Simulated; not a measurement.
# YbPd3B, r2SCAN: a self-consistent calculation at fixed positions

Program: an electronic-structure code (development build), plane waves with its own PAW datasets. The cell is a known structure type with other elements put in, at an estimated volume. It was generated, and needn't be a real material.

## Input

Lengths are in Å, energies in eV and positions fractional. Keys for the starting density, mixing and convergence are left out.

```yaml
crystal:
  lattice:
    - [4.048439, 0.0, 0.0]
    - [0.0, 4.048439, 0.0]
    - [0.0, 0.0, 4.048439]
  atoms:
    - { symbol: Yb, position: [0.0, 0.0, 0.0] }
    - { symbol: Pd, position: [0.0, 0.5, 0.5] }
    - { symbol: Pd, position: [0.5, 0.0, 0.5] }
    - { symbol: Pd, position: [0.5, 0.5, 0.0] }
    - { symbol: B, position: [0.5, 0.5, 0.5] }
kpoints:
  mp_grid: { grid: [5, 5, 5], shift: [0.5, 0.5, 0.5] }
magnetization:
  spin_polarized: false
scf:
  occupations: { method: fermi_dirac, width: 0.0513 }
  lower_state_search: standard
hamiltonian:
  pseudopotentials: { kind: paw }
  xc: r2scan
basis:
  ecutwfc: 500
```

## Result

- Free energy: -34921.5712 eV per cell, -6984.3142 eV per atom (its zero depends on the PAW datasets)
- Energy extrapolated to zero smearing: -34921.5403 eV per cell
- Valence electrons: 81
- k-points at the start of the run: 10
- Spin: not polarised

Electrons near each atom are the smooth valence density's integral over a sphere (radii in Å: Yb 1.40, Pd 1.40, B 1.15). The spheres may overlap, only waves up to 11 Å⁻¹ are summed, and the values aren't ionic charges.

| Atom | Electrons |
|---|---|
| Yb 1 | 22.33 |
| Pd 2 | 17.86 |
| Pd 3 | 17.86 |
| Pd 4 | 17.86 |
| B 5 | 3.70 |

Long-wave Fourier components of the smooth valence density, as its integral over the cell times exp(-iG·r), in electrons:

| h k l | d, Å | Re | Im |
|---|---|---|---|
| 0 0 1 | 4.048 | 3.10 | 0.00 |
| 0 1 0 | 4.048 | 3.10 | 0.00 |
| 1 0 0 | 4.048 | 3.10 | 0.00 |
| 0 1 1 | 2.863 | 6.02 | 0.00 |
| 0 1 -1 | 2.863 | 6.02 | 0.00 |
| 1 0 1 | 2.863 | 6.02 | 0.00 |
| 1 0 -1 | 2.863 | 6.02 | 0.00 |
| 1 1 0 | 2.863 | 6.02 | 0.00 |
| 1 -1 0 | 2.863 | 6.02 | 0.00 |
| 1 1 1 | 2.337 | 40.3 | 0.00 |
| 1 1 -1 | 2.337 | 40.3 | 0.00 |
| 1 -1 1 | 2.337 | 40.3 | 0.00 |
| 1 -1 -1 | 2.337 | 40.3 | 0.00 |
| 0 0 2 | 2.024 | 35.1 | 0.00 |

This state isn't known to be the ground state.
